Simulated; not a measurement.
# I6Tl2Pb2, r2SCAN: a self-consistent calculation at fixed positions

Program: an electronic-structure code (development build), plane waves with its own PAW datasets. The cell is a slab in vacuum. It was generated, and needn't be a real material.

## Input

Lengths are in Å, energies in eV and positions fractional. Keys for the starting density, mixing and convergence are left out.

```yaml
crystal:
  lattice:
    - [14.130748, 0.0, 0.0]
    - [0.815292, 4.490725, 0.0]
    - [0.0, 0.0, 14.109257]
  atoms:
    - { symbol: I, position: [0.536441, 0.817192, 0.332106] }
    - { symbol: I, position: [0.008569, 0.53326, 0.401734] }
    - { symbol: Tl, position: [0.730589, 0.742676, 0.028274] }
    - { symbol: Tl, position: [0.08164, 0.985472, 0.262478] }
    - { symbol: I, position: [0.818156, 0.184771, 0.214018] }
    - { symbol: I, position: [0.292999, 0.416561, 0.242817] }
    - { symbol: I, position: [0.006447, 0.558892, 0.059884] }
    - { symbol: I, position: [0.5305, 0.330951, 0.057438] }
    - { symbol: Pb, position: [0.760832, 0.694719, 0.37014] }
    - { symbol: Pb, position: [0.401754, 0.869934, 0.153579] }
kpoints:
  mp_grid: { grid: [2, 4, 1], shift: [0.5, 0.5, 0.0] }
magnetization:
  spin_polarized: false
scf:
  occupations: { method: fermi_dirac }
  lower_state_search: "off"
hamiltonian:
  pseudopotentials: { kind: paw }
  xc: r2scan
basis:
  ecutwfc: 500
```

## Result

- Free energy: -91931.8333 eV per cell, -9193.1833 eV per atom (its zero depends on the PAW datasets)
- Energy extrapolated to zero smearing: -91931.8246 eV per cell
- Valence electrons: 156
- k-points at the start of the run: 4
- Spin: not polarised

Electrons near each atom are the smooth valence density's integral over a sphere (radii in Å: I 1.40, Tl 1.40, Pb 1.40). The spheres may overlap, only waves up to 11 Å⁻¹ are summed, and the values aren't ionic charges.

| Atom | Electrons |
|---|---|
| I 1 | 15.07 |
| I 2 | 15.09 |
| Tl 3 | 11.09 |
| Tl 4 | 11.15 |
| I 5 | 15.02 |
| I 6 | 15.12 |
| I 7 | 15.04 |
| I 8 | 15.11 |
| Pb 9 | 11.75 |
| Pb 10 | 11.85 |

Long-wave Fourier components of the smooth valence density, as the integral over the cell of the density times exp(-iG·r), in electrons:

| h k l | d, Å | Re | Im |
|---|---|---|---|
| 0 0 1 | 14.109 | 23.5 | -104 |
| 1 0 0 | 13.903 | 2.71 | 16.1 |
| 1 0 1 | 9.903 | -10.8 | 2.53 |
| 1 0 -1 | 9.903 | -14.4 | 3.31 |
| 0 0 2 | 7.055 | -14.6 | -2.51 |
| 2 0 0 | 6.952 | 22.9 | 4.55 |
| 1 0 2 | 6.291 | -5.85 | 29.0 |
| 1 0 -2 | 6.291 | 12.8 | 8.45 |
| 2 0 1 | 6.236 | 14.5 | -2.66 |
| 2 0 -1 | 6.236 | -5.15 | 11.2 |
| 2 0 2 | 4.952 | 39.2 | -14.6 |
| 2 0 -2 | 4.952 | 7.27 | -17.0 |
| 0 0 3 | 4.703 | 27.6 | -17.6 |
| 3 0 0 | 4.635 | 6.42 | -20.7 |

This state isn't known to be the ground state.
